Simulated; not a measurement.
# W2Lu2Au, a composed functional: a self-consistent calculation at fixed positions

Program: an electronic-structure code (development build), plane waves with its own PAW datasets. The cell is a crystal's, with a point defect. It was generated, and needn't be a real material.

## Input

Lengths are in Å, energies in eV and positions fractional. Keys for the starting density, mixing and convergence are left out.

```yaml
crystal:
  lattice:
    - [4.391877, 0.041032, 0.028757]
    - [-2.160404, 3.82114, -0.028772]
    - [0.046732, -0.027009, 7.016656]
  atoms:
    - { symbol: W, position: [0.354687, 0.689116, 0.285479] }
    - { symbol: W, position: [0.673568, 0.336529, 0.784876] }
    - { symbol: Lu, position: [0.991794, 0.001885, 0.998854] }
    - { symbol: Lu, position: [0.998523, 0.015604, 0.499879] }
    - { symbol: Au, position: [0.65769, 0.343276, 0.195335] }
kpoints:
  mp_grid: { grid: [5, 5, 3], shift: [0.5, 0.0, 0.5] }
magnetization:
  spin_polarized: false
scf:
  occupations: { method: fermi_dirac, width: 0.0948 }
  lower_state_search: "off"
hamiltonian:
  pseudopotentials: { kind: paw }
  xc: { exchange: pbe, correlation: lda }
basis:
  ecutwfc: 420
```

## Result

- Free energy: -63809.1734 eV per cell, -12761.8347 eV per atom (its zero depends on the PAW datasets)
- Energy extrapolated to zero smearing: -63809.0421 eV per cell
- Valence electrons: 97
- k-points at the start of the run: 38
- Spin: not polarised

Electrons near each atom are the smooth valence density's integral over a sphere (radii in Å: W 1.40, Lu 1.40, Au 1.40). The spheres may overlap, only waves up to 11 Å⁻¹ are summed, and the values aren't ionic charges.

| Atom | Electrons |
|---|---|
| W 1 | 12.47 |
| W 2 | 12.20 |
| Lu 3 | 23.07 |
| Lu 4 | 22.96 |
| Au 5 | 18.22 |

Long-wave Fourier components of the smooth valence density, as its integral over the cell times exp(-iG·r), in electrons:

| h k l | d, Å | Re | Im |
|---|---|---|---|
| 0 0 1 | 7.016 | 5.77 | -16.0 |
| 1 0 0 | 3.843 | 21.3 | 13.7 |
| 0 1 0 | 3.841 | 22.9 | -13.0 |
| 1 -1 0 | 3.782 | 23.7 | -9.26 |
| 0 0 2 | 3.508 | 11.6 | -0.70 |
| 1 0 1 | 3.382 | -5.50 | 15.5 |
| 0 1 -1 | 3.380 | -6.88 | -11.0 |
| 1 0 -1 | 3.360 | 1.34 | -0.50 |
| 0 1 1 | 3.358 | 1.78 | 0.33 |
| 1 -1 1 | 3.350 | 1.08 | -3.17 |
| 1 -1 -1 | 3.308 | -4.20 | -12.5 |
| 1 0 2 | 2.601 | 46.6 | -5.15 |
| 0 1 -2 | 2.600 | 46.0 | 2.93 |
| 1 -1 2 | 2.592 | 34.0 | 9.86 |

This state isn't known to be the ground state.
